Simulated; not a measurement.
# P2I4, r2SCAN: a self-consistent calculation at fixed positions

Program: an electronic-structure code (development build), plane waves with its own PAW datasets. The cell is a slab in vacuum. It was generated, and needn't be a real material.

## Input

Lengths are in Å, energies in eV and positions fractional. Keys for the starting density, mixing and convergence are left out.

```yaml
crystal:
  lattice:
    - [4.402673, 0.0, 0.0]
    - [-1.144835, -6.868467, 0.0]
    - [0.0, 0.0, 16.229908]
  atoms:
    - { symbol: P, position: [0.919466, 0.763915, 0.286193] }
    - { symbol: P, position: [0.688351, 0.025093, 0.32744] }
    - { symbol: I, position: [0.631031, 0.721943, 0.179458] }
    - { symbol: I, position: [0.639487, 0.217544, 0.032481] }
    - { symbol: I, position: [0.597899, 0.564419, 0.400884] }
    - { symbol: I, position: [0.096249, 0.233724, 0.233932] }
kpoints:
  mp_grid: { grid: [4, 3, 1], shift: [0.5, 0.5, 0.0] }
magnetization:
  spin_polarized: false
scf:
  occupations: { method: fermi_dirac, width: 0.015 }
  lower_state_search: "off"
hamiltonian:
  pseudopotentials: { kind: paw }
  xc: r2scan
basis:
  ecutwfc: 500
```

## Result

- Free energy: -31627.4276 eV per cell, -5271.2379 eV per atom (its zero depends on the PAW datasets)
- Energy extrapolated to zero smearing: -31627.4264 eV per cell
- Valence electrons: 78
- k-points at the start of the run: 6
- Spin: not polarised

Electrons near each atom are the smooth valence density's integral over a sphere (radii in Å: P 1.39, I 1.40). The spheres may overlap, only waves up to 11 Å⁻¹ are summed, and the values aren't ionic charges.

| Atom | Electrons |
|---|---|
| P 1 | 4.75 |
| P 2 | 4.11 |
| I 3 | 15.29 |
| I 4 | 14.95 |
| I 5 | 15.05 |
| I 6 | 14.97 |

Long-wave Fourier components of the smooth valence density, as its integral over the cell times exp(-iG·r), in electrons:

| h k l | d, Å | Re | Im |
|---|---|---|---|
| 0 0 1 | 16.230 | 8.35 | -53.5 |
| 0 0 2 | 8.115 | -11.9 | -1.14 |
| 0 1 0 | 6.869 | -7.61 | -5.76 |
| 0 1 1 | 6.325 | 13.4 | -10.5 |
| 0 1 -1 | 6.325 | 9.12 | -19.4 |
| 0 0 3 | 5.410 | 3.74 | -1.74 |
| 0 1 2 | 5.243 | -7.52 | -17.6 |
| 0 1 -2 | 5.243 | 0.42 | 0.12 |
| 1 0 0 | 4.343 | -15.4 | 23.7 |
| 0 1 3 | 4.250 | 7.75 | -4.86 |
| 0 1 -3 | 4.250 | -1.07 | -26.8 |
| 1 0 1 | 4.195 | 8.87 | 9.00 |
| 1 0 -1 | 4.195 | -13.4 | 1.74 |
| 0 0 4 | 4.058 | 8.26 | 10.7 |

This state isn't known to be the ground state.
